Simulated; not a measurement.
# Ge4Re4Eu2, PBE: a self-consistent calculation at fixed positions

Program: an electronic-structure code (development build), plane waves with its own PAW datasets. The cell is a known structure type with other elements put in, then strained and with its atoms displaced. It was generated, and needn't be a real material.

## Input

Lengths are in Å, energies in eV and positions fractional. Keys for the starting density, mixing and convergence are left out.

```yaml
crystal:
  lattice:
    - [-0.119212, 4.189504, -0.016616]
    - [4.470194, -0.121818, -0.020076]
    - [2.225347, 2.076009, -11.230307]
  atoms:
    - { symbol: Ge, position: [0.603229, 0.370764, 0.293348] }
    - { symbol: Ge, position: [0.386048, 0.643765, 0.707648] }
    - { symbol: Re, position: [0.984929, 0.73447, 0.573447] }
    - { symbol: Re, position: [0.034091, 0.292739, 0.433532] }
    - { symbol: Re, position: [0.437851, 0.225733, 0.577498] }
    - { symbol: Re, position: [0.538737, 0.804915, 0.424038] }
    - { symbol: Eu, position: [0.129013, 0.876737, 0.166033] }
    - { symbol: Eu, position: [0.835063, 0.116662, 0.819307] }
    - { symbol: Ge, position: [0.734208, 0.468018, 0.074858] }
    - { symbol: Ge, position: [0.286191, 0.5356, 0.933533] }
kpoints:
  mp_grid: { grid: [5, 4, 2], shift: [0.5, 0.0, 0.5] }
magnetization:
  spin_polarized: false
scf:
  occupations: { method: fermi_dirac }
  lower_state_search: "off"
hamiltonian:
  pseudopotentials: { kind: paw }
  xc: pbe
basis:
  ecutwfc: 420
```

## Result

- Free energy: -78173.9341 eV per cell, -7817.3934 eV per atom (its zero depends on the PAW datasets)
- Energy extrapolated to zero smearing: -78173.0322 eV per cell
- Valence electrons: 150
- k-points at the start of the run: 20
- Spin: not polarised

Electrons near each atom are the smooth valence density's integral over a sphere (radii in Å: Ge 1.40, Re 1.40, Eu 1.40). The spheres may overlap, only waves up to 11 Å⁻¹ are summed, and the values aren't ionic charges.

| Atom | Electrons |
|---|---|
| Ge 1 | 13.20 |
| Ge 2 | 13.25 |
| Re 3 | 13.68 |
| Re 4 | 13.66 |
| Re 5 | 13.65 |
| Re 6 | 13.59 |
| Eu 7 | 14.69 |
| Eu 8 | 14.68 |
| Ge 9 | 13.00 |
| Ge 10 | 12.93 |

Long-wave Fourier components of the smooth valence density, as its integral over the cell times exp(-iG·r), in electrons:

| h k l | d, Å | Re | Im |
|---|---|---|---|
| 0 0 1 | 11.211 | -19.1 | 0.76 |
| 0 0 2 | 5.606 | 8.56 | -3.01 |
| 0 1 1 | 4.387 | -11.9 | 3.15 |
| 0 1 0 | 4.371 | -17.8 | 1.16 |
| 1 0 1 | 4.120 | 14.9 | 1.50 |
| 1 0 0 | 4.108 | -5.71 | -1.48 |
| 0 1 2 | 3.849 | 6.75 | 0.14 |
| 0 1 -1 | 3.817 | -5.58 | -0.45 |
| 0 0 3 | 3.737 | -9.11 | -3.33 |
| 1 0 2 | 3.664 | -1.44 | -8.63 |
| 1 0 -1 | 3.639 | -1.51 | 3.35 |
| 0 1 3 | 3.179 | -23.2 | -1.28 |
| 0 1 -2 | 3.150 | -24.0 | 0.10 |
| 1 -1 0 | 3.142 | -1.83 | 0.05 |

This state isn't known to be the ground state.
